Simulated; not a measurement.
# TeBa2O6Ca, PBE: a self-consistent calculation at fixed positions

Program: an electronic-structure code (development build), plane waves with its own PAW datasets. The cell is a known structure type with other elements put in, then strained and with its atoms displaced. It was generated, and needn't be a real material.

## Input

Lengths are in Å, energies in eV and positions fractional. Keys for the starting density, mixing and convergence are left out.

```yaml
crystal:
  lattice:
    - [0.000222, 5.886457, -0.103861]
    - [6.143182, 0.000222, 0.003684]
    - [3.069086, 3.017104, -4.347255]
  atoms:
    - { symbol: Te, position: [0.992349, 0.993084, 0.004434], spin: 0.1 }
    - { symbol: Ba, position: [0.75725, 0.256061, 0.496728], spin: 0.1 }
    - { symbol: Ba, position: [0.249308, 0.756026, 0.496249], spin: 0.1 }
    - { symbol: O, position: [0.255477, 0.204247, 0.998543], spin: 0.1 }
    - { symbol: O, position: [0.213645, 0.747247, 0.992962], spin: 0.1 }
    - { symbol: O, position: [0.73808, 0.796654, 0.994054], spin: 0.1 }
    - { symbol: O, position: [0.795592, 0.254849, 0.996036], spin: 0.1 }
    - { symbol: O, position: [0.226436, 0.234864, 0.540055], spin: 0.1 }
    - { symbol: O, position: [0.767624, 0.765879, 0.467905], spin: 0.1 }
    - { symbol: Ca, position: [0.501087, 0.50201, 0.006517], spin: 0.1 }
kpoints:
  mp_grid: { grid: [4, 4, 4], shift: [0.0, 0.5, 0.5] }
magnetization:
  spin_polarized: true
scf:
  occupations: { method: fermi_dirac, width: 0.0448 }
hamiltonian:
  pseudopotentials: { kind: paw }
  xc: pbe
basis:
  ecutwfc: 420
total_charge: 1.0
```

## Result

- Free energy: -24117.4233 eV per cell, -2411.7423 eV per atom (its zero depends on the PAW datasets)
- Energy extrapolated to zero smearing: -24117.4045 eV per cell
- Valence electrons: 81
- k-points at the start of the run: 32
- Spin: collinear
- Total spin moment of the cell: about 1.0 μB

Electrons near each atom are the smooth valence density's integral over a sphere (radii in Å: Te 1.40, Ba 1.40, O 0.95, Ca 1.40). The spheres may overlap, only waves up to 11 Å⁻¹ are summed, and the values aren't ionic charges. The spin moments are the program's own, from other spheres that don't overlap.

| Atom | Electrons | Spin moment, μB |
|---|---|---|
| Te 1 | 14.82 | -0.01 |
| Ba 2 | 7.31 | 0.00 |
| Ba 3 | 7.31 | 0.00 |
| O 4 | 5.61 | 0.20 |
| O 5 | 5.62 | 0.14 |
| O 6 | 5.66 | 0.10 |
| O 7 | 5.63 | 0.17 |
| O 8 | 5.62 | 0.16 |
| O 9 | 5.62 | 0.13 |
| Ca 10 | 8.66 | 0.00 |

Long-wave Fourier components of the smooth valence density, as its integral over the cell times exp(-iG·r), in electrons:

| h k l | d, Å | Re | Im |
|---|---|---|---|
| 0 1 0 | 5.000 | 8.70 | 0.64 |
| 0 1 1 | 4.994 | 8.83 | 0.63 |
| 1 0 1 | 4.935 | 7.59 | 0.59 |
| 1 0 0 | 4.777 | 8.51 | 0.57 |
| 0 0 1 | 4.295 | 18.3 | 0.01 |
| 1 1 1 | 4.249 | 17.9 | 0.19 |
| 1 -1 0 | 4.249 | 17.7 | 0.59 |
| 0 2 1 | 3.072 | 14.4 | -0.81 |
| 1 -1 1 | 3.061 | 12.8 | 0.19 |
| 1 1 2 | 3.058 | 12.9 | -0.33 |
| 1 1 0 | 2.985 | 12.6 | -0.27 |
| 1 -1 -1 | 2.982 | 12.5 | 0.63 |
| 2 0 1 | 2.942 | 13.5 | -0.10 |
| 1 0 2 | 2.611 | 2.20 | 0.53 |

This state isn't known to be the ground state.
